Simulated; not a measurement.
# NiSnU, a composed functional: a self-consistent calculation at fixed positions

Program: an electronic-structure code (development build), plane waves with its own PAW datasets. The cell matches entry 1539410 of the Crystallography Open Database, at 1.004 times its volume per atom.

## Input

Lengths are in Å, energies in eV and positions fractional. Keys for the starting density, mixing and convergence are left out.

```yaml
crystal:
  lattice:
    - [0.0, 3.19646056, 3.19646056]
    - [3.19646056, 0.0, 3.19646056]
    - [3.19646056, 3.19646056, 0.0]
  atoms:
    - { symbol: Ni, position: [0.0, 0.0, 0.0] }
    - { symbol: Sn, position: [0.25, 0.25, 0.25] }
    - { symbol: U, position: [0.5, 0.5, 0.5] }
kpoints:
  mp_grid: { grid: [5, 5, 5], shift: [0.0, 0.0, 0.0] }
magnetization:
  spin_polarized: false
scf:
  occupations: { method: cold, width: 0.0957 }
  lower_state_search: "off"
hamiltonian:
  pseudopotentials: { kind: paw }
  xc:
    exchange: { pbe: { weight: 1.0, kappa: 0.612, mu: 0.2499 } }
    correlation: lyp
basis:
  ecutwfc: 420
```

## Result

- Free energy: -26003.0367 eV per cell, -8667.6789 eV per atom (its zero depends on the PAW datasets)
- Energy extrapolated to zero smearing: -26003.0252 eV per cell
- Valence electrons: 46
- k-points at the start of the run: 10
- Spin: not polarised

Electrons near each atom are the smooth valence density's integral over a sphere (radii in Å: Ni 1.38, Sn 1.40, U 1.40). The spheres may overlap, only waves up to 11 Å⁻¹ are summed, and the values aren't ionic charges.

| Atom | Electrons |
|---|---|
| Ni 1 | 17.53 |
| Sn 2 | 12.88 |
| U 3 | 11.08 |

Long-wave Fourier components of the smooth valence density, as the integral over the cell of the density times exp(-iG·r), in electrons:

| h k l | d, Å | Re | Im |
|---|---|---|---|
| 0 0 1 | 3.691 | 7.58 | -9.60 |
| 0 1 0 | 3.691 | 7.58 | -9.60 |
| 1 0 0 | 3.691 | 7.58 | -9.60 |
| 1 1 1 | 3.691 | 7.58 | 9.60 |
| 0 1 1 | 3.196 | 11.4 | 0.00 |
| 1 0 1 | 3.196 | 11.4 | 0.00 |
| 1 1 0 | 3.196 | 11.4 | 0.00 |
| 0 1 -1 | 2.260 | 20.6 | 0.00 |
| 1 0 -1 | 2.260 | 20.6 | 0.00 |
| 1 1 2 | 2.260 | 20.6 | 0.00 |
| 1 2 1 | 2.260 | 20.6 | 0.00 |
| 1 -1 0 | 2.260 | 20.6 | 0.00 |
| 2 1 1 | 2.260 | 20.6 | 0.00 |
| 0 1 2 | 1.927 | 8.32 | 4.85 |

This state isn't known to be the ground state. Spin polarisation was switched off, and a magnetic state may lie much lower.
